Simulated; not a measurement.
# VO2Li, r2SCAN0: a self-consistent calculation at fixed positions

Program: an electronic-structure code (development build), plane waves with its own PAW datasets. The cell is strained, with displaced atoms. It was generated, and needn't be a real material.

## Input

Lengths are in Å, energies in eV and positions fractional. Keys for the starting density, mixing and convergence are left out.

```yaml
crystal:
  lattice:
    - [2.884607, 0.099283, 0.022637]
    - [-1.356322, 2.431376, -0.062633]
    - [-1.374354, 0.674523, 4.883488]
  atoms:
    - { symbol: V, position: [0.497495, 0.517119, 0.500569], spin: 2.0 }
    - { symbol: O, position: [0.245103, 0.753599, 0.734029], spin: 0.0 }
    - { symbol: O, position: [0.765336, 0.243336, 0.272299], spin: 0.0 }
    - { symbol: Li, position: [0.002251, 0.02109, 0.00257], spin: 0.0 }
kpoints:
  mp_grid: { grid: [7, 7, 4], shift: [0, 0, 0] }
magnetization:
  spin_polarized: true
scf:
  occupations: { method: fermi_dirac, width: 0.1043 }
hamiltonian:
  pseudopotentials: { kind: paw }
  xc: r2scan0
basis:
  ecutwfc: 500
```

## Result

- Free energy: -4262.1626 eV per cell, -1065.5407 eV per atom (its zero depends on the PAW datasets)
- Energy extrapolated to zero smearing: -4262.1626 eV per cell
- Valence electrons: 28
- k-points at the start of the run: 99
- Spin: collinear
- Total spin moment of the cell: about 2.0 μB

Electrons near each atom are the smooth valence density's integral over a sphere (radii in Å: V 1.40, O 0.95, Li 1.40). The spheres may overlap, only waves up to 11 Å⁻¹ are summed, and the values aren't ionic charges. The spin moments are the program's own, from other spheres that don't overlap.

| Atom | Electrons | Spin moment, μB |
|---|---|---|
| V 1 | 13.00 | 1.48 |
| O 2 | 5.84 | 0.04 |
| O 3 | 5.85 | 0.04 |
| Li 4 | 3.38 | 0.00 |

Long-wave Fourier components of the smooth valence density, as its integral over the cell times exp(-iG·r), in electrons:

| h k l | d, Å | Re | Im |
|---|---|---|---|
| 0 0 1 | 4.908 | -9.54 | 0.03 |
| 1 0 0 | 2.527 | -4.97 | -0.15 |
| 0 1 0 | 2.458 | -5.04 | 0.53 |
| 0 0 2 | 2.454 | 1.24 | 0.20 |
| 1 0 -1 | 2.429 | 0.91 | 0.24 |
| 1 -1 -1 | 2.371 | -4.93 | -0.64 |
| 1 -1 0 | 2.321 | 0.94 | 1.34 |
| 0 1 1 | 2.316 | 0.92 | -0.92 |
| 1 0 1 | 2.100 | 14.0 | -0.31 |
| 0 1 -1 | 2.095 | 14.0 | -0.61 |
| 1 -1 -2 | 1.988 | 13.1 | 0.94 |
| 1 0 -2 | 1.941 | -3.06 | -0.10 |
| 1 -1 1 | 1.902 | -2.75 | -0.59 |
| 0 1 2 | 1.856 | -2.68 | 0.34 |

This state isn't known to be the ground state. A hybrid can settle in a wrong state on a partly filled d or f shell, so these values are doubtful.
